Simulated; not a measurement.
# CeB6, r2SCAN: a self-consistent calculation at fixed positions

Program: an electronic-structure code (development build), plane waves with its own PAW datasets. The cell matches entry 2103135 of the Crystallography Open Database, at 0.978 times its volume per atom.

## Input

Lengths are in Å, energies in eV and positions fractional. Keys for the starting density, mixing and convergence are left out.

```yaml
crystal:
  lattice:
    - [4.10878752, 0.0, 0.0]
    - [0.0, 4.10878752, 0.0]
    - [0.0, 0.0, 4.10878752]
  atoms:
    - { symbol: Ce, position: [0.5, 0.5, 0.5] }
    - { symbol: B, position: [0.0, 0.0, 0.2963] }
    - { symbol: B, position: [0.0, 0.0, 0.7037] }
    - { symbol: B, position: [0.2963, 0.0, 0.0] }
    - { symbol: B, position: [0.7037, 0.0, 0.0] }
    - { symbol: B, position: [0.0, 0.2963, 0.0] }
    - { symbol: B, position: [0.0, 0.7037, 0.0] }
kpoints:
  mp_grid: { grid: [5, 5, 5], shift: [0.0, 0.0, 0.0] }
magnetization:
  spin_polarized: true
scf:
  occupations: { method: fermi_dirac }
hamiltonian:
  pseudopotentials: { kind: paw }
  xc: r2scan
basis:
  ecutwfc: 500
```

## Result

- Free energy: -7533.1366 eV per cell, -1076.1624 eV per atom (its zero depends on the PAW datasets)
- Energy extrapolated to zero smearing: -7533.1030 eV per cell
- Valence electrons: 30
- k-points at the start of the run: 63 (the crystal's symmetry wasn't imposed)
- Spin: collinear
- Total spin moment of the cell: about 1.1 μB

Electrons near each atom are the smooth valence density's integral over a sphere (radii in Å: Ce 1.40, B 1.15). The spheres may overlap, only waves up to 11 Å⁻¹ are summed, and the values aren't ionic charges. The spin moments are the program's own, from other spheres that don't overlap.

| Atom | Electrons | Spin moment, μB |
|---|---|---|
| Ce 1 | 9.30 | 1.00 |
| B 2 | 3.71 | 0.00 |
| B 3 | 3.71 | 0.00 |
| B 4 | 3.71 | 0.00 |
| B 5 | 3.71 | 0.00 |
| B 6 | 3.71 | 0.00 |
| B 7 | 3.71 | 0.00 |

Long-wave Fourier components of the smooth valence density, as its integral over the cell times exp(-iG·r), in electrons:

| h k l | d, Å | Re | Im |
|---|---|---|---|
| 0 0 1 | 4.109 | 0.05 | 0.00 |
| 0 1 0 | 4.109 | 0.05 | 0.00 |
| 1 0 0 | 4.109 | 0.05 | 0.00 |
| 0 1 1 | 2.905 | 5.47 | 0.00 |
| 0 1 -1 | 2.905 | 5.47 | 0.00 |
| 1 0 1 | 2.905 | 5.47 | 0.00 |
| 1 0 -1 | 2.905 | 5.47 | 0.00 |
| 1 1 0 | 2.905 | 5.47 | 0.00 |
| 1 -1 0 | 2.905 | 5.47 | 0.00 |
| 1 1 1 | 2.372 | -4.44 | 0.00 |
| 1 1 -1 | 2.372 | -4.44 | 0.00 |
| 1 -1 1 | 2.372 | -4.44 | 0.00 |
| 1 -1 -1 | 2.372 | -4.47 | 0.00 |
| 0 0 2 | 2.054 | 3.18 | 0.00 |

This state isn't known to be the ground state. An open f shell has many self-consistent states, and a run often ends in a higher one.
